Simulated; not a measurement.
# Rb2PtCl6, PBEsol: a self-consistent calculation at fixed positions

Program: an electronic-structure code (development build), plane waves with its own PAW datasets. The cell is strained, with displaced atoms. It was generated, and needn't be a real material.

## Input

Lengths are in Å, energies in eV and positions fractional. Keys for the starting density, mixing and convergence are left out.

```yaml
crystal:
  lattice:
    - [-0.06499, 4.982041, 4.997433]
    - [4.739466, 0.064236, 4.868207]
    - [4.731451, 4.844799, 0.072252]
  atoms:
    - { symbol: Rb, position: [0.275206, 0.213737, 0.241974] }
    - { symbol: Rb, position: [0.74991, 0.752097, 0.754477] }
    - { symbol: Pt, position: [0.026405, 0.007921, 0.976893] }
    - { symbol: Cl, position: [0.771225, 0.245932, 0.235891] }
    - { symbol: Cl, position: [0.24513, 0.73522, 0.240923] }
    - { symbol: Cl, position: [0.24701, 0.762569, 0.768275] }
    - { symbol: Cl, position: [0.791424, 0.250955, 0.730313] }
    - { symbol: Cl, position: [0.233527, 0.243317, 0.759421] }
    - { symbol: Cl, position: [0.753568, 0.753073, 0.25931] }
kpoints:
  mp_grid: { grid: [3, 3, 3], shift: [0.5, 0.0, 0.0] }
magnetization:
  spin_polarized: false
scf:
  occupations: { method: fermi_dirac, width: 0.0628 }
  lower_state_search: "off"
hamiltonian:
  pseudopotentials: { kind: paw }
  xc: pbesol
basis:
  ecutwfc: 420
```

## Result

- Free energy: -25193.1623 eV per cell, -2799.2403 eV per atom (its zero depends on the PAW datasets)
- Energy extrapolated to zero smearing: -25193.1623 eV per cell
- Valence electrons: 78
- k-points at the start of the run: 14
- Spin: not polarised

Electrons near each atom are the smooth valence density's integral over a sphere (radii in Å: Rb 1.40, Pt 1.40, Cl 1.28). The spheres may overlap, only waves up to 11 Å⁻¹ are summed, and the values aren't ionic charges.

| Atom | Electrons |
|---|---|
| Rb 1 | 7.46 |
| Rb 2 | 7.46 |
| Pt 3 | 17.30 |
| Cl 4 | 6.21 |
| Cl 5 | 6.20 |
| Cl 6 | 6.36 |
| Cl 7 | 6.20 |
| Cl 8 | 6.34 |
| Cl 9 | 6.14 |

Long-wave Fourier components of the smooth valence density, as its integral over the cell times exp(-iG·r), in electrons:

| h k l | d, Å | Re | Im |
|---|---|---|---|
| 1 0 0 | 5.723 | 17.3 | -2.55 |
| 1 1 1 | 5.621 | 17.9 | -1.14 |
| 0 1 0 | 5.527 | 17.2 | -0.57 |
| 0 0 1 | 5.515 | 16.3 | 2.02 |
| 1 1 0 | 4.893 | 11.8 | -5.72 |
| 1 0 1 | 4.878 | 12.4 | -0.12 |
| 0 1 1 | 4.767 | 12.4 | 1.22 |
| 2 1 1 | 3.528 | 13.6 | -4.05 |
| 1 -1 0 | 3.435 | 13.0 | -1.36 |
| 1 0 -1 | 3.434 | 12.4 | -6.65 |
| 1 2 1 | 3.396 | 12.7 | 1.41 |
| 0 1 -1 | 3.386 | 12.8 | -1.71 |
| 1 1 2 | 3.385 | 13.2 | 0.85 |
| 2 1 0 | 2.990 | 12.1 | -4.65 |

This state isn't known to be the ground state.
